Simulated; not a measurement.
# O6V4, a composed functional: a self-consistent calculation at fixed positions

Program: an electronic-structure code (development build), plane waves with its own PAW datasets. The cell matches entry 1539770 of the Crystallography Open Database, at 1.000 times its volume per atom.

## Input

Lengths are in Å, energies in eV and positions fractional. Keys for the starting density, mixing and convergence are left out.

```yaml
crystal:
  lattice:
    - [4.3, 2.501, 0.0]
    - [4.3, -2.501, 0.0]
    - [5.57146, 0.0, -4.64691]
  atoms:
    - { symbol: O, position: [0.193, 0.503, 0.245] }
    - { symbol: O, position: [0.497, 0.807, 0.255] }
    - { symbol: O, position: [0.807, 0.497, 0.755] }
    - { symbol: O, position: [0.503, 0.193, 0.745] }
    - { symbol: O, position: [0.191, 0.809, 0.75] }
    - { symbol: O, position: [0.809, 0.191, 0.25] }
    - { symbol: V, position: [0.7717, 0.7701, 0.9553] }
    - { symbol: V, position: [0.2299, 0.2283, 0.5447] }
    - { symbol: V, position: [0.2283, 0.2299, 0.0447] }
    - { symbol: V, position: [0.7701, 0.7717, 0.4553] }
kpoints:
  mp_grid: { grid: [3, 3, 2], shift: [0, 0, 0] }
magnetization:
  spin_polarized: false
scf:
  occupations: { method: fermi_dirac }
hamiltonian:
  pseudopotentials: { kind: paw }
  xc: { preset: r2scan0, exx: 0.383 }
basis:
  ecutwfc: 500
```

## Result

The hybrid ran on the mesh above. Its free energy and density were then corrected to a 5×5×4 mesh, by adding the change that an r2SCAN run showed between the two meshes.

- Free energy: -15061.7684 eV per cell, -1506.1768 eV per atom (its zero depends on the PAW datasets)
- Valence electrons: 88
- k-points at the start of the run: 8
- Spin: not polarised

Electrons near each atom are the smooth valence density's integral over a sphere (radii in Å: O 0.95, V 1.40). The spheres may overlap, only waves up to 11 Å⁻¹ are summed, and the values aren't ionic charges.

| Atom | Electrons |
|---|---|
| O 1 | 5.82 |
| O 2 | 5.82 |
| O 3 | 5.82 |
| O 4 | 5.82 |
| O 5 | 6.29 |
| O 6 | 6.29 |
| V 7 | 14.25 |
| V 8 | 14.25 |
| V 9 | 14.25 |
| V 10 | 14.25 |

Long-wave Fourier components of the smooth valence density, as its integral over the cell times exp(-iG·r), in electrons:

| h k l | d, Å | Re | Im |
|---|---|---|---|
| 1 0 1 | 4.109 | 0.09 | 0.00 |
| 0 1 1 | 4.109 | -0.09 | 0.00 |
| 1 0 0 | 3.703 | 2.08 | 0.00 |
| 0 1 0 | 3.703 | 2.08 | 0.00 |
| 1 1 2 | 3.603 | -37.4 | 0.00 |
| 1 1 0 | 2.754 | -27.1 | 0.00 |
| 0 1 2 | 2.690 | -10.9 | 0.00 |
| 1 0 2 | 2.690 | -10.9 | 0.00 |
| 1 -1 0 | 2.501 | 16.9 | 0.00 |
| 1 2 2 | 2.486 | -7.00 | 0.00 |
| 2 1 2 | 2.486 | -7.00 | 0.00 |
| 0 1 -1 | 2.362 | -0.63 | 0.00 |
| 1 0 -1 | 2.362 | 0.63 | 0.00 |
| 0 0 2 | 2.324 | 0.84 | 0.00 |

This state isn't known to be the ground state.
